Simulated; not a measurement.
# BaCeO3, PBE with spin-orbit coupling: a self-consistent calculation at fixed positions

Program: an electronic-structure code (development build), plane waves with its own PAW datasets. The cell is strained, with displaced atoms. It was generated, and needn't be a real material.

## Input

Lengths are in Å, energies in eV and positions fractional. Keys for the starting density, mixing and convergence are left out.

```yaml
crystal:
  lattice:
    - [4.263885, -0.006019, 0.029235]
    - [-0.006019, 4.342577, -0.01487]
    - [0.029235, -0.01487, 4.252445]
  atoms:
    - { symbol: Ba, position: [0.026406, 0.990174, 0.97328] }
    - { symbol: Ce, position: [0.588953, 0.482091, 0.472877], spin: 1, spin_axis: [0.00687, -0.0035, 0.99997] }
    - { symbol: O, position: [0.517647, 0.466968, 0.985466] }
    - { symbol: O, position: [0.056832, 0.45592, 0.582117] }
    - { symbol: O, position: [0.535128, 0.016516, 0.493805] }
kpoints:
  mp_grid: { grid: [4, 4, 4], shift: [0.0, 0.5, 0.0] }
magnetization:
  noncollinear: true
  spin_orbit: true
scf:
  occupations: { method: fermi_dirac }
hamiltonian:
  pseudopotentials: { kind: paw_fr }
  xc: pbe
basis:
  ecutwfc: 420
```

## Result

- Free energy: -14245.2933 eV per cell, -2849.0587 eV per atom (its zero depends on the PAW datasets)
- Energy extrapolated to zero smearing: -14245.2933 eV per cell
- Valence electrons: 40
- k-points at the start of the run: 64
- Spin: spinor wavefunctions, with every site's spin moment under 0.01 μB

Electrons near each atom are the smooth valence density's integral over a sphere (radii in Å: Ba 1.40, Ce 1.40, O 0.95). The spheres may overlap, only waves up to 11 Å⁻¹ are summed, and the values aren't ionic charges.

| Atom | Electrons |
|---|---|
| Ba 1 | 7.37 |
| Ce 2 | 10.01 |
| O 3 | 5.72 |
| O 4 | 5.73 |
| O 5 | 5.72 |

Long-wave Fourier components of the smooth valence density, as the integral over the cell of the density times exp(-iG·r), in electrons:

| h k l | d, Å | Re | Im |
|---|---|---|---|
| 0 1 0 | 4.343 | -6.71 | -3.63 |
| 1 0 0 | 4.264 | -6.14 | 2.80 |
| 0 0 1 | 4.252 | -6.26 | 2.65 |
| 0 1 -1 | 3.049 | 2.36 | 2.76 |
| 1 -1 0 | 3.046 | 3.23 | -1.93 |
| 1 1 0 | 3.038 | 3.38 | -0.15 |
| 1 0 1 | 3.032 | 4.82 | 1.03 |
| 0 1 1 | 3.028 | 3.41 | -0.03 |
| 1 0 -1 | 2.990 | 2.09 | -5.22 |
| 1 -1 1 | 2.494 | 8.89 | -3.45 |
| 1 1 1 | 2.478 | 10.1 | -1.58 |
| 1 1 -1 | 2.466 | 10.7 | 1.53 |
| 1 -1 -1 | 2.459 | 11.3 | -1.14 |
| 0 2 0 | 2.171 | 12.8 | 3.04 |

This state isn't known to be the ground state. An open f shell has many self-consistent states, and a run often ends in a higher one.
